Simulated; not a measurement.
# O6Ti2Ba2, r2SCAN +U: a self-consistent calculation at fixed positions

Program: an electronic-structure code (development build), plane waves with its own PAW datasets. The cell matches entry 1542189 of the Crystallography Open Database, at 0.972 times its volume per atom.

## Input

Lengths are in Å, energies in eV and positions fractional. Keys for the starting density, mixing and convergence are left out.

```yaml
crystal:
  lattice:
    - [4.04346812, 4.04346812, 0.0]
    - [0.0, 4.04346812, 4.04346812]
    - [4.04346812, 0.0, 4.04346812]
  atoms:
    - { symbol: O, position: [0.25, 0.75, 0.75] }
    - { symbol: O, position: [0.75, 0.25, 0.25] }
    - { symbol: O, position: [0.25, 0.75, 0.25] }
    - { symbol: O, position: [0.75, 0.25, 0.75] }
    - { symbol: O, position: [0.25, 0.25, 0.75] }
    - { symbol: O, position: [0.75, 0.75, 0.25] }
    - { symbol: Ti, position: [0.25, 0.25, 0.25] }
    - { symbol: Ti, position: [0.75, 0.75, 0.75] }
    - { symbol: Ba, position: [0.0, 0.0, 0.0] }
    - { symbol: Ba, position: [0.5, 0.5, 0.5] }
kpoints:
  mp_grid: { grid: [4, 4, 4], shift: [0.0, 0.0, 0.0] }
magnetization:
  spin_polarized: true
scf:
  occupations: { method: fermi_dirac }
hamiltonian:
  pseudopotentials: { kind: paw }
  xc: r2scan
  hubbard:
    projectors: all-electron-ortho-atomic
    sites: [{ species: Ti, l: d, u: 5.7, j: 0.57 }]
basis:
  ecutwfc: 500
```

## Result

- Free energy: -20330.0460 eV per cell, -2033.0046 eV per atom (its zero depends on the PAW datasets)
- Energy extrapolated to zero smearing: -20330.0001 eV per cell
- Valence electrons: 80
- k-points at the start of the run: 8
- Spin: collinear
- Total spin moment of the cell: about 4.2 μB

Electrons near each atom are the smooth valence density's integral over a sphere (radii in Å: O 0.95, Ti 1.40, Ba 1.40). The spheres may overlap, only waves up to 11 Å⁻¹ are summed, and the values aren't ionic charges. The spin moments are the program's own, from other spheres that don't overlap.

| Atom | Electrons | Spin moment, μB |
|---|---|---|
| O 1 | 5.81 | 0.01 |
| O 2 | 5.81 | 0.01 |
| O 3 | 5.81 | 0.01 |
| O 4 | 5.81 | 0.01 |
| O 5 | 5.81 | 0.01 |
| O 6 | 5.81 | 0.01 |
| Ti 7 | 10.20 | 1.80 |
| Ti 8 | 10.20 | 1.80 |
| Ba 9 | 8.77 | 0.01 |
| Ba 10 | 8.77 | 0.01 |

Long-wave Fourier components of the smooth valence density, as its integral over the cell times exp(-iG·r), in electrons:

| h k l | d, Å | Re | Im |
|---|---|---|---|
| 0 1 1 | 4.043 | 4.05 | 0.00 |
| 1 0 1 | 4.043 | 4.05 | 0.00 |
| 1 1 0 | 4.043 | 4.05 | 0.00 |
| 0 1 -1 | 2.859 | 11.4 | 0.00 |
| 1 0 -1 | 2.859 | 11.4 | 0.00 |
| 1 1 2 | 2.859 | 11.4 | 0.00 |
| 1 -1 0 | 2.859 | 11.4 | 0.00 |
| 1 2 1 | 2.859 | 11.4 | 0.00 |
| 2 1 1 | 2.859 | 11.4 | 0.00 |
| 0 0 2 | 2.334 | -30.1 | 0.00 |
| 0 2 0 | 2.334 | -30.1 | 0.00 |
| 2 0 0 | 2.334 | -30.1 | 0.00 |
| 2 2 2 | 2.334 | -30.1 | 0.00 |
| 0 2 2 | 2.022 | 30.9 | 0.00 |

This state isn't known to be the ground state.
